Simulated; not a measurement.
# Nb6Ge12, PBE: a self-consistent calculation at fixed positions

Program: an electronic-structure code (development build), plane waves with its own PAW datasets. The cell is a slab in vacuum. It was generated, and needn't be a real material.

## Input

Lengths are in Å, energies in eV and positions fractional. Keys for the starting density, mixing and convergence are left out.

```yaml
crystal:
  lattice:
    - [4.916821, 0.0, 0.0]
    - [2.452756, -7.942658, 0.0]
    - [0.0, 0.0, 15.163636]
  atoms:
    - { symbol: Nb, position: [0.803411, 0.753993, 0.213566] }
    - { symbol: Nb, position: [0.255125, 0.043957, 0.456266] }
    - { symbol: Nb, position: [0.091732, 0.24289, 0.069992] }
    - { symbol: Nb, position: [0.43715, 0.526405, 0.304614] }
    - { symbol: Nb, position: [0.578783, 0.850655, 0.011005] }
    - { symbol: Nb, position: [0.906564, 0.129392, 0.255569] }
    - { symbol: Ge, position: [0.373503, 0.691004, 0.133344] }
    - { symbol: Ge, position: [0.709495, 0.941406, 0.366853] }
    - { symbol: Ge, position: [0.519798, 0.32588, 0.130443] }
    - { symbol: Ge, position: [0.862957, 0.632895, 0.390795] }
    - { symbol: Ge, position: [0.437171, 0.071042, 0.17238] }
    - { symbol: Ge, position: [0.820895, 0.317974, 0.395538] }
    - { symbol: Ge, position: [0.887996, 0.584116, 0.053502] }
    - { symbol: Ge, position: [0.297042, 0.868204, 0.295068] }
    - { symbol: Ge, position: [0.959242, 0.395152, 0.212918] }
    - { symbol: Ge, position: [0.36299, 0.694672, 0.452723] }
    - { symbol: Ge, position: [0.96992, 0.974157, 0.090738] }
    - { symbol: Ge, position: [0.326187, 0.1998, 0.33165] }
kpoints:
  mp_grid: { grid: [4, 3, 1], shift: [0.5, 0.5, 0.0] }
magnetization:
  spin_polarized: false
scf:
  occupations: { method: fermi_dirac }
  lower_state_search: "off"
hamiltonian:
  pseudopotentials: { kind: paw }
  xc: pbe
basis:
  ecutwfc: 420
```

## Result

- Free energy: -78845.0463 eV per cell, -4380.2804 eV per atom (its zero depends on the PAW datasets)
- Energy extrapolated to zero smearing: -78844.8411 eV per cell
- Valence electrons: 246
- k-points at the start of the run: 6
- Spin: not polarised

Electrons near each atom are the smooth valence density's integral over a sphere (radii in Å: Nb 1.40, Ge 1.40). The spheres may overlap, only waves up to 11 Å⁻¹ are summed, and the values aren't ionic charges.

| Atom | Electrons |
|---|---|
| Nb 1 | 11.37 |
| Nb 2 | 11.37 |
| Nb 3 | 11.60 |
| Nb 4 | 11.35 |
| Nb 5 | 11.31 |
| Nb 6 | 11.78 |
| Ge 7 | 13.06 |
| Ge 8 | 13.34 |
| Ge 9 | 13.13 |
| Ge 10 | 13.06 |
| Ge 11 | 13.43 |
| Ge 12 | 13.08 |
| Ge 13 | 13.11 |
| Ge 14 | 13.32 |
| Ge 15 | 13.35 |
| Ge 16 | 12.89 |
| Ge 17 | 13.13 |
| Ge 18 | 13.50 |

Long-wave Fourier components of the smooth valence density, as the integral over the cell of the density times exp(-iG·r), in electrons:

| h k l | d, Å | Re | Im |
|---|---|---|---|
| 0 0 1 | 15.164 | 8.30 | -161 |
| 0 1 0 | 7.943 | 14.0 | 7.36 |
| 0 0 2 | 7.582 | -10.2 | -0.33 |
| 0 1 1 | 7.036 | -5.89 | -9.64 |
| 0 1 -1 | 7.036 | 3.95 | 6.14 |
| 0 1 2 | 5.484 | -7.73 | 20.1 |
| 0 1 -2 | 5.484 | 5.56 | 15.1 |
| 0 0 3 | 5.054 | 8.42 | -52.8 |
| 1 0 0 | 4.698 | -3.78 | 2.28 |
| 1 1 0 | 4.696 | -14.2 | -32.0 |
| 1 0 1 | 4.487 | 9.42 | 11.8 |
| 1 0 -1 | 4.487 | 6.17 | 5.81 |
| 1 1 1 | 4.486 | -25.7 | 12.7 |
| 1 1 -1 | 4.486 | 2.99 | 1.66 |

This state isn't known to be the ground state.
